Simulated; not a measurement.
# NbTe3, RPBE: a self-consistent calculation at fixed positions

Program: an electronic-structure code (development build), plane waves with its own PAW datasets. The cell is a known structure type with other elements put in, at an estimated volume. It was generated, and needn't be a real material.

## Input

Lengths are in Å, energies in eV and positions fractional. Keys for the starting density, mixing and convergence are left out.

```yaml
crystal:
  lattice:
    - [4.82698326, 0.0, 0.0]
    - [0.0, 4.82698326, 0.0]
    - [0.0, 0.0, 4.82698326]
  atoms:
    - { symbol: Nb, position: [0.0, 0.0, 0.0] }
    - { symbol: Te, position: [0.0, 0.5, 0.5] }
    - { symbol: Te, position: [0.5, 0.0, 0.5] }
    - { symbol: Te, position: [0.5, 0.5, 0.0] }
kpoints:
  mp_grid: { grid: [4, 4, 4], shift: [0.0, 0.0, 0.0] }
magnetization:
  spin_polarized: false
scf:
  occupations: { method: fermi_dirac, width: 0.0296 }
  lower_state_search: "off"
hamiltonian:
  pseudopotentials: { kind: paw }
  xc: rpbe
basis:
  ecutwfc: 420
```

## Result

- Free energy: -25522.5383 eV per cell, -6380.6346 eV per atom (its zero depends on the PAW datasets)
- Energy extrapolated to zero smearing: -25522.5288 eV per cell
- Valence electrons: 61
- k-points at the start of the run: 10
- Spin: not polarised

Electrons near each atom are the smooth valence density's integral over a sphere (radii in Å: Nb 1.40, Te 1.40). The spheres may overlap, only waves up to 11 Å⁻¹ are summed, and the values aren't ionic charges.

| Atom | Electrons |
|---|---|
| Nb 1 | 10.90 |
| Te 2 | 13.94 |
| Te 3 | 13.94 |
| Te 4 | 13.94 |

Long-wave Fourier components of the smooth valence density, as its integral over the cell times exp(-iG·r), in electrons:

| h k l | d, Å | Re | Im |
|---|---|---|---|
| 0 0 1 | 4.827 | -2.87 | 0.00 |
| 0 1 0 | 4.827 | -2.87 | 0.00 |
| 1 0 0 | 4.827 | -2.87 | 0.00 |
| 0 1 1 | 3.413 | -2.78 | 0.00 |
| 0 1 -1 | 3.413 | -2.78 | 0.00 |
| 1 0 1 | 3.413 | -2.78 | 0.00 |
| 1 0 -1 | 3.413 | -2.78 | 0.00 |
| 1 1 0 | 3.413 | -2.78 | 0.00 |
| 1 -1 0 | 3.413 | -2.78 | 0.00 |
| 1 1 1 | 2.787 | 32.3 | 0.00 |
| 1 1 -1 | 2.787 | 32.3 | 0.00 |
| 1 -1 1 | 2.787 | 32.3 | 0.00 |
| 1 -1 -1 | 2.787 | 32.3 | 0.00 |
| 0 0 2 | 2.413 | 27.7 | 0.00 |

This state isn't known to be the ground state.
